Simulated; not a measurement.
# Mn2Na2P2, a composed functional: a self-consistent calculation at fixed positions

Program: an electronic-structure code (development build), plane waves with its own PAW datasets. The cell is a known structure type with other elements put in, at an estimated volume. It was generated, and needn't be a real material.

## Input

Lengths are in Å, energies in eV and positions fractional. Keys for the starting density, mixing and convergence are left out.

```yaml
crystal:
  lattice:
    - [3.897904, 0.0, 0.0]
    - [0.0, 3.897904, 0.0]
    - [0.0, 0.0, 6.991608]
  atoms:
    - { symbol: Mn, position: [0.0, 0.0, 0.0] }
    - { symbol: Mn, position: [0.5, 0.5, 0.0] }
    - { symbol: Na, position: [0.5, 0.0, 0.644] }
    - { symbol: Na, position: [0.0, 0.5, 0.356] }
    - { symbol: P, position: [0.5, 0.0, 0.188] }
    - { symbol: P, position: [0.0, 0.5, 0.812] }
kpoints:
  mp_grid: { grid: [5, 5, 3], shift: [0.0, 0.0, 0.0] }
magnetization:
  spin_polarized: false
scf:
  occupations: { method: gaussian, width: 0.0319 }
  lower_state_search: "off"
hamiltonian:
  pseudopotentials: { kind: paw }
  xc: { exchange: r2scan, correlation: pbe }
basis:
  ecutwfc: 500
```

## Result

- Free energy: -12304.2582 eV per cell, -2050.7097 eV per atom (its zero depends on the PAW datasets)
- Energy extrapolated to zero smearing: -12304.2565 eV per cell
- Valence electrons: 58
- k-points at the start of the run: 12
- Spin: not polarised

Electrons near each atom are the smooth valence density's integral over a sphere (radii in Å: Mn 1.40, Na 1.40, P 1.39). The spheres may overlap, only waves up to 11 Å⁻¹ are summed, and the values aren't ionic charges.

| Atom | Electrons |
|---|---|
| Mn 1 | 14.79 |
| Mn 2 | 14.79 |
| Na 3 | 8.29 |
| Na 4 | 8.29 |
| P 5 | 4.82 |
| P 6 | 4.82 |

Long-wave Fourier components of the smooth valence density, as its integral over the cell times exp(-iG·r), in electrons:

| h k l | d, Å | Re | Im |
|---|---|---|---|
| 0 0 1 | 6.992 | 20.8 | 0.00 |
| 0 0 2 | 3.496 | 15.7 | 0.00 |
| 0 1 1 | 3.405 | 0.00 | 6.70 |
| 0 1 -1 | 3.405 | 0.00 | -6.70 |
| 1 0 1 | 3.405 | 0.00 | -6.70 |
| 1 0 -1 | 3.405 | 0.00 | 6.70 |
| 1 1 0 | 2.756 | 3.88 | 0.00 |
| 1 -1 0 | 2.756 | 3.88 | 0.00 |
| 0 1 2 | 2.603 | 0.00 | -13.8 |
| 0 1 -2 | 2.603 | 0.00 | 13.8 |
| 1 0 2 | 2.603 | 0.00 | 13.8 |
| 1 0 -2 | 2.603 | 0.00 | -13.8 |
| 1 1 1 | 2.564 | 25.5 | 0.00 |
| 1 1 -1 | 2.564 | 25.5 | 0.00 |

This state isn't known to be the ground state.
